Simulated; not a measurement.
# Dy6Al2C6, a composed functional: a self-consistent calculation at fixed positions

Program: an electronic-structure code (development build), plane waves with its own PAW datasets. The cell is a known structure type with other elements put in, at an estimated volume. It was generated, and needn't be a real material.

## Input

Lengths are in Å, energies in eV and positions fractional. Keys for the starting density, mixing and convergence are left out.

```yaml
crystal:
  lattice:
    - [7.095927, 0.0, 0.0]
    - [0.0, 3.600383, 0.0]
    - [0.0, 0.0, 10.058186]
  atoms:
    - { symbol: Dy, position: [0.49213, 0.5, 0.19895] }
    - { symbol: Dy, position: [0.00787, 0.5, 0.19895] }
    - { symbol: Dy, position: [0.99213, 0.5, 0.80105] }
    - { symbol: Dy, position: [0.50787, 0.5, 0.80105] }
    - { symbol: Dy, position: [0.25, 0.0, 0.45824] }
    - { symbol: Dy, position: [0.75, 0.0, 0.54176] }
    - { symbol: Al, position: [0.25, 0.0, 0.0068] }
    - { symbol: Al, position: [0.75, 0.0, 0.9932] }
    - { symbol: C, position: [0.4911, 0.5, 0.5655] }
    - { symbol: C, position: [0.0089, 0.5, 0.5655] }
    - { symbol: C, position: [0.9911, 0.5, 0.4345] }
    - { symbol: C, position: [0.5089, 0.5, 0.4345] }
    - { symbol: C, position: [0.25, 0.0, 0.2093] }
    - { symbol: C, position: [0.75, 0.0, 0.7907] }
kpoints:
  mp_grid: { grid: [3, 5, 2], shift: [0.0, 0.5, 0.5] }
magnetization:
  spin_polarized: false
scf:
  occupations: { method: fermi_dirac }
  lower_state_search: standard
hamiltonian:
  pseudopotentials: { kind: paw }
  xc: { exchange: r2scan, correlation: pbe }
basis:
  ecutwfc: 500
```

## Result

- Free energy: -66269.0040 eV per cell, -4733.5003 eV per atom (its zero depends on the PAW datasets)
- Energy extrapolated to zero smearing: -66268.2051 eV per cell
- Valence electrons: 150
- k-points at the start of the run: 6
- Spin: not polarised

Electrons near each atom are the smooth valence density's integral over a sphere (radii in Å: Dy 1.40, Al 1.40, C 1.06). The spheres may overlap, only waves up to 11 Å⁻¹ are summed, and the values aren't ionic charges.

| Atom | Electrons |
|---|---|
| Dy 1 | 17.88 |
| Dy 2 | 17.88 |
| Dy 3 | 17.88 |
| Dy 4 | 17.88 |
| Dy 5 | 17.85 |
| Dy 6 | 17.85 |
| Al 7 | 2.16 |
| Al 8 | 2.16 |
| C 9 | 4.23 |
| C 10 | 4.23 |
| C 11 | 4.23 |
| C 12 | 4.23 |
| C 13 | 3.76 |
| C 14 | 3.76 |

Long-wave Fourier components of the smooth valence density, as its integral over the cell times exp(-iG·r), in electrons:

| h k l | d, Å | Re | Im |
|---|---|---|---|
| 0 0 1 | 10.058 | -19.5 | 0.00 |
| 1 0 1 | 5.798 | -19.1 | 0.00 |
| 1 0 -1 | 5.798 | 19.1 | 0.00 |
| 0 0 2 | 5.029 | -17.9 | 0.00 |
| 1 0 2 | 4.103 | 9.61 | 0.00 |
| 1 0 -2 | 4.103 | -9.61 | 0.00 |
| 0 1 0 | 3.600 | -31.8 | 0.00 |
| 2 0 0 | 3.548 | 31.3 | 0.00 |
| 0 1 1 | 3.390 | -30.7 | 0.00 |
| 0 1 -1 | 3.390 | -30.7 | 0.00 |
| 0 0 3 | 3.353 | -68.9 | 0.00 |
| 2 0 1 | 3.346 | 30.5 | 0.00 |
| 2 0 -1 | 3.346 | 30.5 | 0.00 |
| 1 1 1 | 3.059 | -9.31 | 0.00 |

This state isn't known to be the ground state.
